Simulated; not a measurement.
# HfSi, PBE: a self-consistent calculation at fixed positions

Program: an electronic-structure code (development build), plane waves with its own PAW datasets. The cell is a known structure type with other elements put in, then strained and with its atoms displaced. It was generated, and needn't be a real material.

## Input

Lengths are in Å, energies in eV and positions fractional. Keys for the starting density, mixing and convergence are left out.

```yaml
crystal:
  lattice:
    - [3.443757, 0.006886, 0.006941]
    - [0.006886, 3.436742, -0.005937]
    - [0.006941, -0.005937, 3.437505]
  atoms:
    - { symbol: Hf, position: [0.448429, 0.525223, 0.490814] }
    - { symbol: Si, position: [0.022224, 0.98622, 0.009547] }
kpoints:
  mp_grid: { grid: [5, 5, 5], shift: [0.5, 0.5, 0.5] }
magnetization:
  spin_polarized: false
scf:
  occupations: { method: fermi_dirac }
  lower_state_search: "off"
hamiltonian:
  pseudopotentials: { kind: paw }
  xc: pbe
basis:
  ecutwfc: 420
```

## Result

- Free energy: -16357.3375 eV per cell, -8178.6687 eV per atom (its zero depends on the PAW datasets)
- Energy extrapolated to zero smearing: -16357.2968 eV per cell
- Valence electrons: 30
- k-points at the start of the run: 63
- Spin: not polarised

Electrons near each atom are the smooth valence density's integral over a sphere (radii in Å: Hf 1.40, Si 1.40). The spheres may overlap, only waves up to 11 Å⁻¹ are summed, and the values aren't ionic charges.

| Atom | Electrons |
|---|---|
| Hf 1 | 23.87 |
| Si 2 | 3.27 |

Long-wave Fourier components of the smooth valence density, as its integral over the cell times exp(-iG·r), in electrons:

| h k l | d, Å | Re | Im |
|---|---|---|---|
| 1 0 0 | 3.444 | -16.3 | -6.30 |
| 0 0 1 | 3.438 | -17.3 | -1.20 |
| 0 1 0 | 3.437 | -17.1 | 3.15 |
| 1 0 1 | 2.438 | 14.1 | 5.41 |
| 1 1 0 | 2.438 | 15.0 | 2.41 |
| 0 1 -1 | 2.435 | 14.8 | -3.10 |
| 1 0 -1 | 2.428 | 14.6 | 3.83 |
| 1 -1 0 | 2.428 | 13.4 | 6.71 |
| 0 1 1 | 2.426 | 15.1 | -1.47 |
| 1 1 1 | 1.989 | -11.8 | -2.66 |
| 1 -1 1 | 1.988 | -10.4 | -6.17 |
| 1 1 -1 | 1.988 | -12.0 | -1.30 |
| 1 -1 -1 | 1.978 | -11.0 | -4.92 |
| 2 0 0 | 1.722 | 7.84 | 6.06 |

This state isn't known to be the ground state.
